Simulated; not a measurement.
# HgN3O6Pb, r2SCAN with spin-orbit coupling: a self-consistent calculation at fixed positions

Program: an electronic-structure code (development build), plane waves with its own PAW datasets. The cell is a known structure type with other elements put in, then strained and with its atoms displaced. It was generated, and needn't be a real material.

## Input

Lengths are in Å, energies in eV and positions fractional. Keys for the starting density, mixing and convergence are left out.

```yaml
crystal:
  lattice:
    - [3.889197, 2.156686, 3.072565]
    - [-3.929458, 2.238611, 3.063844]
    - [0.050818, -4.367853, 3.048564]
  atoms:
    - { symbol: Hg, position: [0.01541, 0.000167, 0.020865] }
    - { symbol: "N", position: [0.027659, 0.063739, 0.467167] }
    - { symbol: "N", position: [0.457735, 0.035902, 0.084008] }
    - { symbol: "N", position: [0.069827, 0.460147, 0.028336] }
    - { symbol: O, position: [0.838838, 0.062014, 0.592725] }
    - { symbol: O, position: [0.593387, 0.828641, 0.063647] }
    - { symbol: O, position: [0.066653, 0.57576, 0.843062] }
    - { symbol: O, position: [0.226982, 0.069628, 0.579164] }
    - { symbol: O, position: [0.585372, 0.229081, 0.06512] }
    - { symbol: O, position: [0.071399, 0.562537, 0.214816] }
    - { symbol: Pb, position: [0.547242, 0.545015, 0.568789] }
kpoints:
  mp_grid: { grid: [4, 4, 4], shift: [0.0, 0.5, 0.0] }
magnetization:
  noncollinear: true
  spin_orbit: true
scf:
  occupations: { method: gaussian, width: 0.1015 }
hamiltonian:
  pseudopotentials: { kind: paw_fr }
  xc: r2scan
basis:
  ecutwfc: 500
```

## Result

- Free energy: -30241.4149 eV per cell, -2749.2195 eV per atom (its zero depends on the PAW datasets)
- Energy extrapolated to zero smearing: -30241.4021 eV per cell
- Valence electrons: 85
- k-points at the start of the run: 32
- Spin: spinor wavefunctions, with every site's spin moment under 0.01 μB

Electrons near each atom are the smooth valence density's integral over a sphere (radii in Å: Hg 1.40, N 1.02, O 0.95, Pb 1.40). The spheres may overlap, only waves up to 11 Å⁻¹ are summed, and the values aren't ionic charges.

| Atom | Electrons |
|---|---|
| Hg 1 | 18.43 |
| N 2 | 6.24 |
| N 3 | 5.69 |
| N 4 | 6.83 |
| O 5 | 6.04 |
| O 6 | 5.74 |
| O 7 | 6.14 |
| O 8 | 5.99 |
| O 9 | 5.95 |
| O 10 | 6.27 |
| Pb 11 | 11.74 |

Long-wave Fourier components of the smooth valence density, as its integral over the cell times exp(-iG·r), in electrons:

| h k l | d, Å | Re | Im |
|---|---|---|---|
| 0 1 0 | 5.458 | 13.8 | -1.04 |
| 1 0 0 | 5.402 | 14.6 | -1.68 |
| 0 0 1 | 5.325 | 15.4 | -0.90 |
| 1 -1 0 | 3.909 | 12.6 | 1.73 |
| 0 1 -1 | 3.854 | 10.7 | 5.33 |
| 1 0 1 | 3.800 | 11.5 | -2.18 |
| 1 0 -1 | 3.784 | 12.6 | -0.92 |
| 1 1 0 | 3.774 | 11.7 | -0.12 |
| 0 1 1 | 3.771 | 10.1 | -1.21 |
| 1 -1 1 | 3.179 | -10.7 | 5.17 |
| 1 -1 -1 | 3.123 | -10.1 | -6.49 |
| 1 1 -1 | 3.097 | -10.4 | 5.25 |
| 1 1 1 | 3.062 | -4.57 | 15.7 |
| 0 2 0 | 2.729 | 28.7 | -15.4 |

This state isn't known to be the ground state.
